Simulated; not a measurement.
# Sn3Ag4La2Ga, r2SCANh: a self-consistent calculation at fixed positions

Program: an electronic-structure code (development build), plane waves with its own PAW datasets. The cell is a crystal's, with a point defect. It was generated, and needn't be a real material.

## Input

Lengths are in Å, energies in eV and positions fractional. Keys for the starting density, mixing and convergence are left out.

```yaml
crystal:
  lattice:
    - [4.410917, -0.001734, 0.080676]
    - [-0.001734, 4.61755, 0.085902]
    - [0.189925, 0.202228, 10.729376]
  atoms:
    - { symbol: Sn, position: [0.011433, 0.536076, 0.87657] }
    - { symbol: Sn, position: [0.502906, 0.983592, 0.10353] }
    - { symbol: Ag, position: [0.985896, 0.503717, 0.632706] }
    - { symbol: Ag, position: [0.476127, 0.001913, 0.402843] }
    - { symbol: La, position: [0.945927, 0.476945, 0.238844] }
    - { symbol: La, position: [0.454082, 0.928708, 0.739939] }
    - { symbol: Ga, position: [0.951045, 0.006486, 0.467246] }
    - { symbol: Sn, position: [0.563452, 0.459726, 0.497909] }
    - { symbol: Ag, position: [0.92385, 0.950957, 0.998467] }
    - { symbol: Ag, position: [0.463681, 0.489906, 0.998255] }
kpoints:
  mp_grid: { grid: [3, 3, 1], shift: [0, 0, 0] }
magnetization:
  spin_polarized: false
scf:
  occupations: { method: fermi_dirac, width: 0.0148 }
hamiltonian:
  pseudopotentials: { kind: paw }
  xc: r2scanh
basis:
  ecutwfc: 500
```

## Result

The hybrid ran on the mesh above. Its free energy and density were then corrected to a 4×4×2 mesh, by adding the change that an r2SCAN run showed between the two meshes.

- Free energy: -64848.5441 eV per cell, -6484.8544 eV per atom (its zero depends on the PAW datasets)
- Valence electrons: 153
- k-points at the start of the run: 5
- Spin: not polarised

Electrons near each atom are the smooth valence density's integral over a sphere (radii in Å: Sn 1.40, Ag 1.40, La 1.40, Ga 1.40). The spheres may overlap, only waves up to 11 Å⁻¹ are summed, and the values aren't ionic charges.

| Atom | Electrons |
|---|---|
| Sn 1 | 12.70 |
| Sn 2 | 12.83 |
| Ag 3 | 18.36 |
| Ag 4 | 18.55 |
| La 5 | 8.15 |
| La 6 | 8.17 |
| Ga 7 | 12.39 |
| Sn 8 | 12.64 |
| Ag 9 | 18.72 |
| Ag 10 | 18.50 |

Long-wave Fourier components of the smooth valence density, as its integral over the cell times exp(-iG·r), in electrons:

| h k l | d, Å | Re | Im |
|---|---|---|---|
| 0 0 1 | 10.719 | 3.88 | 1.97 |
| 0 0 2 | 5.359 | 47.2 | 2.97 |
| 0 1 0 | 4.615 | -0.67 | 6.37 |
| 1 0 0 | 4.409 | -0.85 | 9.82 |
| 0 1 1 | 4.298 | -8.32 | -14.9 |
| 0 1 -1 | 4.182 | 2.00 | 32.6 |
| 1 0 1 | 4.130 | 3.12 | 16.9 |
| 1 0 -1 | 4.027 | -2.42 | -22.3 |
| 0 0 3 | 3.573 | 15.7 | -12.4 |
| 0 1 2 | 3.564 | 7.97 | 12.4 |
| 1 0 2 | 3.466 | -6.65 | 3.20 |
| 0 1 -2 | 3.434 | 8.52 | -13.4 |
| 1 0 -2 | 3.346 | -11.7 | 13.5 |
| 1 -1 0 | 3.191 | -9.81 | -1.65 |

This state isn't known to be the ground state.
